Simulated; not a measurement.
# VAgK2F6, PBE: a self-consistent calculation at fixed positions

Program: an electronic-structure code (development build), plane waves with its own PAW datasets. The cell is a known structure type with other elements put in, at an estimated volume. It was generated, and needn't be a real material.

## Input

Lengths are in Å, energies in eV and positions fractional. Keys for the starting density, mixing and convergence are left out.

```yaml
crystal:
  lattice:
    - [0.0, 4.2376923, 4.2376923]
    - [4.2376923, 0.0, 4.2376923]
    - [4.2376923, 4.2376923, 0.0]
  atoms:
    - { symbol: V, position: [0.0, 0.0, 0.0], spin: 2.0 }
    - { symbol: Ag, position: [0.5, 0.5, 0.5] }
    - { symbol: K, position: [0.25, 0.25, 0.25] }
    - { symbol: K, position: [0.75, 0.75, 0.75] }
    - { symbol: F, position: [0.774913778, 0.225086222, 0.225086222] }
    - { symbol: F, position: [0.225086222, 0.774913778, 0.774913778] }
    - { symbol: F, position: [0.225086222, 0.774913778, 0.225086222] }
    - { symbol: F, position: [0.774913778, 0.225086222, 0.774913778] }
    - { symbol: F, position: [0.225086222, 0.225086222, 0.774913778] }
    - { symbol: F, position: [0.774913778, 0.774913778, 0.225086222] }
kpoints:
  mp_grid: { grid: [4, 4, 4], shift: [0.0, 0.0, 0.0] }
magnetization:
  spin_polarized: true
scf:
  occupations: { method: fermi_dirac, width: 0.0112 }
hamiltonian:
  pseudopotentials: { kind: paw }
  xc: pbe
basis:
  ecutwfc: 420
```

## Result

- Free energy: -18436.7952 eV per cell, -1843.6795 eV per atom (its zero depends on the PAW datasets)
- Energy extrapolated to zero smearing: -18436.7952 eV per cell
- Valence electrons: 92
- k-points at the start of the run: 36 (the crystal's symmetry wasn't imposed)
- Spin: collinear
- Total spin moment of the cell: about 2.0 μB

Electrons near each atom are the smooth valence density's integral over a sphere (radii in Å: V 1.40, Ag 1.40, K 1.40, F 0.96). The spheres may overlap, only waves up to 11 Å⁻¹ are summed, and the values aren't ionic charges. The spin moments are the program's own, from other spheres that don't overlap.

| Atom | Electrons | Spin moment, μB |
|---|---|---|
| V 1 | 13.34 | 1.47 |
| Ag 2 | 17.94 | 0.00 |
| K 3 | 7.80 | 0.00 |
| K 4 | 7.80 | 0.00 |
| F 5 | 6.73 | 0.01 |
| F 6 | 6.73 | 0.01 |
| F 7 | 6.73 | 0.01 |
| F 8 | 6.73 | 0.01 |
| F 9 | 6.73 | 0.01 |
| F 10 | 6.73 | 0.01 |

Long-wave Fourier components of the smooth valence density, as its integral over the cell times exp(-iG·r), in electrons:

| h k l | d, Å | Re | Im |
|---|---|---|---|
| 0 0 1 | 4.893 | 0.53 | 0.00 |
| 0 1 0 | 4.893 | 0.56 | 0.00 |
| 1 0 0 | 4.893 | 0.53 | 0.00 |
| 1 1 1 | 4.893 | 0.53 | 0.00 |
| 0 1 1 | 4.238 | 25.5 | 0.00 |
| 1 0 1 | 4.238 | 25.5 | 0.00 |
| 1 1 0 | 4.238 | 25.5 | 0.00 |
| 0 1 -1 | 2.997 | 21.1 | 0.00 |
| 1 0 -1 | 2.997 | 21.0 | 0.00 |
| 1 1 2 | 2.997 | 21.0 | 0.00 |
| 1 2 1 | 2.997 | 21.1 | 0.00 |
| 1 -1 0 | 2.997 | 21.1 | 0.00 |
| 2 1 1 | 2.997 | 21.0 | 0.00 |
| 0 1 2 | 2.555 | -5.35 | 0.00 |

This state isn't known to be the ground state.
